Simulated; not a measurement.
# Pd3ScNi2Mn6N2, PBE: a self-consistent calculation at fixed positions

Program: an electronic-structure code (development build), plane waves with its own PAW datasets. The cell is a stack of two films. It was generated, and needn't be a real material.

## Input

Lengths are in Å, energies in eV and positions fractional. Keys for the starting density, mixing and convergence are left out.

```yaml
crystal:
  lattice:
    - [5.806468, -0.043982, -0.050423]
    - [-0.0311, 4.033409, 0.061877]
    - [-0.083402, 0.144741, 9.369186]
  atoms:
    - { symbol: Pd, position: [0.606582, 0.215919, 0.245341] }
    - { symbol: Pd, position: [0.384053, 0.668405, 0.07941] }
    - { symbol: Pd, position: [0.911211, 0.717597, 0.071573] }
    - { symbol: Sc, position: [0.106934, 0.21828, 0.244287] }
    - { symbol: Ni, position: [0.875209, 0.877659, 0.413058] }
    - { symbol: Ni, position: [0.434363, 0.896405, 0.702464] }
    - { symbol: Mn, position: [0.446862, 0.818903, 0.447957] }
    - { symbol: Mn, position: [0.916133, 0.879011, 0.734996] }
    - { symbol: Mn, position: [0.207399, 0.282686, 0.575368] }
    - { symbol: Mn, position: [0.670213, 0.372623, 0.876254] }
    - { symbol: Mn, position: [0.662657, 0.360628, 0.597521] }
    - { symbol: Mn, position: [0.141877, 0.255026, 0.874514] }
    - { symbol: "N", position: [0.448521, 0.354579, 0.424725] }
    - { symbol: "N", position: [0.922537, 0.349657, 0.699149] }
kpoints:
  mp_grid: { grid: [3, 5, 2], shift: [0.0, 0.0, 0.5] }
magnetization:
  spin_polarized: false
scf:
  occupations: { method: fermi_dirac }
  lower_state_search: "off"
hamiltonian:
  pseudopotentials: { kind: paw }
  xc: pbe
basis:
  ecutwfc: 420
```

## Result

- Free energy: -58889.0050 eV per cell, -4206.3575 eV per atom (its zero depends on the PAW datasets)
- Energy extrapolated to zero smearing: -58888.5680 eV per cell
- Valence electrons: 201
- k-points at the start of the run: 15
- Spin: not polarised

Electrons near each atom are the smooth valence density's integral over a sphere (radii in Å: Pd 1.40, Sc 1.40, Ni 1.38, Mn 1.40, N 1.02). The spheres may overlap, only waves up to 11 Å⁻¹ are summed, and the values aren't ionic charges.

| Atom | Electrons |
|---|---|
| Pd 1 | 17.33 |
| Pd 2 | 17.11 |
| Pd 3 | 17.11 |
| Sc 4 | 9.49 |
| Ni 5 | 17.35 |
| Ni 6 | 17.51 |
| Mn 7 | 14.80 |
| Mn 8 | 14.63 |
| Mn 9 | 14.62 |
| Mn 10 | 14.11 |
| Mn 11 | 15.13 |
| Mn 12 | 14.21 |
| N 13 | 4.93 |
| N 14 | 5.03 |

Long-wave Fourier components of the smooth valence density, as its integral over the cell times exp(-iG·r), in electrons:

| h k l | d, Å | Re | Im |
|---|---|---|---|
| 0 0 1 | 9.365 | -13.5 | 11.7 |
| 1 0 0 | 5.805 | -9.97 | 9.90 |
| 1 0 -1 | 4.973 | 9.85 | -6.83 |
| 1 0 1 | 4.896 | 15.8 | 2.11 |
| 0 0 2 | 4.682 | -3.17 | -11.2 |
| 0 1 0 | 4.032 | 8.11 | -4.21 |
| 0 1 1 | 3.745 | -12.1 | 6.58 |
| 1 0 -2 | 3.676 | 8.71 | -16.5 |
| 0 1 -1 | 3.663 | -30.2 | 5.83 |
| 1 0 2 | 3.614 | -11.1 | -0.04 |
| 1 -1 0 | 3.335 | 11.9 | -3.22 |
| 1 1 0 | 3.289 | 3.44 | -0.36 |
| 1 -1 -1 | 3.177 | -7.06 | -3.33 |
| 0 0 3 | 3.122 | -0.85 | -16.2 |

This state isn't known to be the ground state.
